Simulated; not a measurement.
# N, PBE: a self-consistent calculation at fixed positions

Program: an electronic-structure code (development build), plane waves with its own PAW datasets. The system is an isolated atom, molecule or cluster in a periodic box.

## Input

Lengths are in Å, energies in eV and positions fractional. Keys for the starting density, mixing and convergence are left out.

```yaml
crystal:
  lattice:
    - [8.881567, 0.0, 0.0]
    - [0.0, 8.43023, 0.0]
    - [0.0, 0.0, 6.71433]
  atoms:
    - { symbol: "N", position: [0.510509, 0.449482, 0.804262] }
kpoints:
  mp_grid: { grid: [1, 1, 1], shift: [0.0, 0.0, 0.0] }
magnetization:
  spin_polarized: false
scf:
  occupations: { method: fermi_dirac }
  lower_state_search: "off"
hamiltonian:
  pseudopotentials: { kind: paw }
  xc: pbe
basis:
  ecutwfc: 420
```

## Result

- Free energy: -376.0221 eV per cell, -376.0221 eV per atom (its zero depends on the PAW datasets)
- Energy extrapolated to zero smearing: -375.8142 eV per cell
- Valence electrons: 5
- k-points at the start of the run: 1
- Spin: not polarised

Electrons near each atom are the smooth valence density's integral over a sphere (radii in Å: N 1.02). The spheres may overlap, only waves up to 11 Å⁻¹ are summed, and the values aren't ionic charges.

| Atom | Electrons |
|---|---|
| N 1 | 3.99 |

Long-wave Fourier components of the smooth valence density, as its integral over the cell times exp(-iG·r), in electrons:

| h k l | d, Å | Re | Im |
|---|---|---|---|
| 1 0 0 | 8.882 | -4.70 | 0.31 |
| 0 1 0 | 8.430 | -4.45 | -1.46 |
| 0 0 1 | 6.714 | 1.51 | 4.25 |
| 1 1 0 | 6.114 | 4.28 | 1.10 |
| 1 -1 0 | 6.114 | 4.10 | -1.65 |
| 1 0 1 | 5.356 | -1.69 | -3.91 |
| 1 0 -1 | 5.356 | -1.16 | 4.10 |
| 0 1 1 | 5.252 | -0.10 | -4.23 |
| 0 1 -1 | 5.252 | -2.59 | 3.35 |
| 1 1 1 | 4.521 | 0.36 | 3.99 |
| 1 1 -1 | 4.521 | 2.24 | -3.33 |
| 1 -1 1 | 4.521 | 2.66 | 3.00 |
| 1 -1 -1 | 4.521 | -0.17 | -4.00 |
| 2 0 0 | 4.441 | 3.94 | -0.52 |

This state isn't known to be the ground state.
